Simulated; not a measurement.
# PbO3HfCaSn3, PBE: a self-consistent calculation at fixed positions

Program: an electronic-structure code (development build), plane waves with its own PAW datasets. The cell is a stack of two films. It was generated, and needn't be a real material.

## Input

Lengths are in Å, energies in eV and positions fractional. Keys for the starting density, mixing and convergence are left out.

```yaml
crystal:
  lattice:
    - [4.505861, -0.048416, -0.035074]
    - [0.048233, -4.3983, 0.015171]
    - [-0.076026, -0.03301, 9.478554]
  atoms:
    - { symbol: Pb, position: [0.06273, 0.085442, 0.087914] }
    - { symbol: O, position: [0.522049, 0.560724, 0.113447] }
    - { symbol: O, position: [0.980366, 0.575045, 0.300117] }
    - { symbol: O, position: [0.475811, 0.057961, 0.282393] }
    - { symbol: Hf, position: [0.513388, 0.543961, 0.312436] }
    - { symbol: Ca, position: [0.695007, 0.685837, 0.822459] }
    - { symbol: Sn, position: [0.135137, 0.714352, 0.538143] }
    - { symbol: Sn, position: [0.640602, 0.167354, 0.54603] }
    - { symbol: Sn, position: [0.161386, 0.176547, 0.818765] }
kpoints:
  mp_grid: { grid: [4, 4, 2], shift: [0.5, 0.0, 0.0] }
magnetization:
  spin_polarized: false
scf:
  occupations: { method: fermi_dirac }
  lower_state_search: "off"
hamiltonian:
  pseudopotentials: { kind: paw }
  xc: pbe
basis:
  ecutwfc: 420
```

## Result

- Free energy: -49220.8981 eV per cell, -5468.9887 eV per atom (its zero depends on the PAW datasets)
- Energy extrapolated to zero smearing: -49220.8477 eV per cell
- Valence electrons: 110
- k-points at the start of the run: 16
- Spin: not polarised

Electrons near each atom are the smooth valence density's integral over a sphere (radii in Å: Pb 1.40, O 0.95, Hf 1.40, Ca 1.40, Sn 1.40). The spheres may overlap, only waves up to 11 Å⁻¹ are summed, and the values aren't ionic charges.

| Atom | Electrons |
|---|---|
| Pb 1 | 11.86 |
| O 2 | 5.63 |
| O 3 | 5.58 |
| O 4 | 5.59 |
| Hf 5 | 24.35 |
| Ca 6 | 8.46 |
| Sn 7 | 12.24 |
| Sn 8 | 12.25 |
| Sn 9 | 12.40 |

Long-wave Fourier components of the smooth valence density, as its integral over the cell times exp(-iG·r), in electrons:

| h k l | d, Å | Re | Im |
|---|---|---|---|
| 0 0 1 | 9.477 | -12.7 | -17.8 |
| 0 0 2 | 4.739 | -12.1 | 9.10 |
| 1 0 0 | 4.505 | -13.6 | -3.50 |
| 0 1 0 | 4.397 | -11.5 | 1.34 |
| 1 0 -1 | 4.094 | 10.2 | -24.4 |
| 1 0 1 | 4.044 | 13.2 | 16.0 |
| 0 1 1 | 4.000 | 16.2 | 11.8 |
| 0 1 -1 | 3.978 | 2.31 | -26.2 |
| 1 0 -2 | 3.291 | 16.0 | 10.6 |
| 1 0 2 | 3.239 | 13.3 | -12.6 |
| 0 1 2 | 3.235 | 10.4 | -17.6 |
| 0 1 -2 | 3.212 | 19.2 | 12.7 |
| 1 1 0 | 3.182 | 16.0 | -8.76 |
| 0 0 3 | 3.159 | -6.16 | 10.3 |

This state isn't known to be the ground state.
